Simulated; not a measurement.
# TiO3Y, PBE +U: a self-consistent calculation at fixed positions

Program: an electronic-structure code (development build), plane waves with its own PAW datasets. The cell is a known structure type with other elements put in, at an estimated volume. It was generated, and needn't be a real material.

## Input

Lengths are in Å, energies in eV and positions fractional. Keys for the starting density, mixing and convergence are left out.

```yaml
crystal:
  lattice:
    - [3.98290966, 0.0, 0.0]
    - [0.0, 3.98290966, 0.0]
    - [0.0, 0.0, 3.98290966]
  atoms:
    - { symbol: Ti, position: [0.0, 0.0, 0.0], spin: 1.0 }
    - { symbol: O, position: [0.5, 0.0, 0.0] }
    - { symbol: O, position: [0.0, 0.5, 0.0] }
    - { symbol: O, position: [0.0, 0.0, 0.5] }
    - { symbol: "Y", position: [0.5, 0.5, 0.5] }
kpoints:
  mp_grid: { grid: [5, 5, 5], shift: [0.0, 0.0, 0.0] }
magnetization:
  spin_polarized: true
scf:
  occupations: { method: fermi_dirac, width: 0.0291 }
hamiltonian:
  pseudopotentials: { kind: paw }
  xc: pbe
  hubbard:
    sites: [{ species: Ti, l: d, u_eff: 4.66 }]
    projectors: all-electron-ortho-atomic
basis:
  ecutwfc: 420
```

## Result

- Free energy: -8054.0882 eV per cell, -1610.8176 eV per atom (its zero depends on the PAW datasets)
- Energy extrapolated to zero smearing: -8054.0875 eV per cell
- Valence electrons: 41
- k-points at the start of the run: 63 (the crystal's symmetry wasn't imposed)
- Spin: collinear
- Total spin moment of the cell: about 1.0 μB

Electrons near each atom are the smooth valence density's integral over a sphere (radii in Å: Ti 1.40, O 0.95, Y 1.40). The spheres may overlap, only waves up to 11 Å⁻¹ are summed, and the values aren't ionic charges. The spin moments are the program's own, from other spheres that don't overlap.

| Atom | Electrons | Spin moment, μB |
|---|---|---|
| Ti 1 | 11.84 | 0.66 |
| O 2 | 5.72 | -0.01 |
| O 3 | 5.72 | 0.01 |
| O 4 | 5.72 | -0.01 |
| Y 5 | 8.53 | 0.03 |

Eigenvalues of the Hubbard occupation matrices (spin up; spin down):

- Ti 1 3d: 0.10 0.11 0.22 0.23 0.94; 0.08 0.10 0.10 0.21 0.22

Long-wave Fourier components of the smooth valence density, as the integral over the cell of the density times exp(-iG·r), in electrons:

| h k l | d, Å | Re | Im |
|---|---|---|---|
| 0 0 1 | 3.983 | 7.20 | 0.00 |
| 0 1 0 | 3.983 | 7.13 | 0.00 |
| 1 0 0 | 3.983 | 7.20 | 0.00 |
| 0 1 1 | 2.816 | 7.31 | 0.00 |
| 0 1 -1 | 2.816 | 7.31 | 0.00 |
| 1 0 1 | 2.816 | 7.21 | 0.00 |
| 1 0 -1 | 2.816 | 7.44 | 0.00 |
| 1 1 0 | 2.816 | 7.31 | 0.00 |
| 1 -1 0 | 2.816 | 7.31 | 0.00 |
| 1 1 1 | 2.300 | -8.87 | 0.00 |
| 1 1 -1 | 2.300 | -8.76 | 0.00 |
| 1 -1 1 | 2.300 | -8.87 | 0.00 |
| 1 -1 -1 | 2.300 | -8.76 | 0.00 |
| 0 0 2 | 1.992 | 16.7 | 0.00 |

This state isn't known to be the ground state.
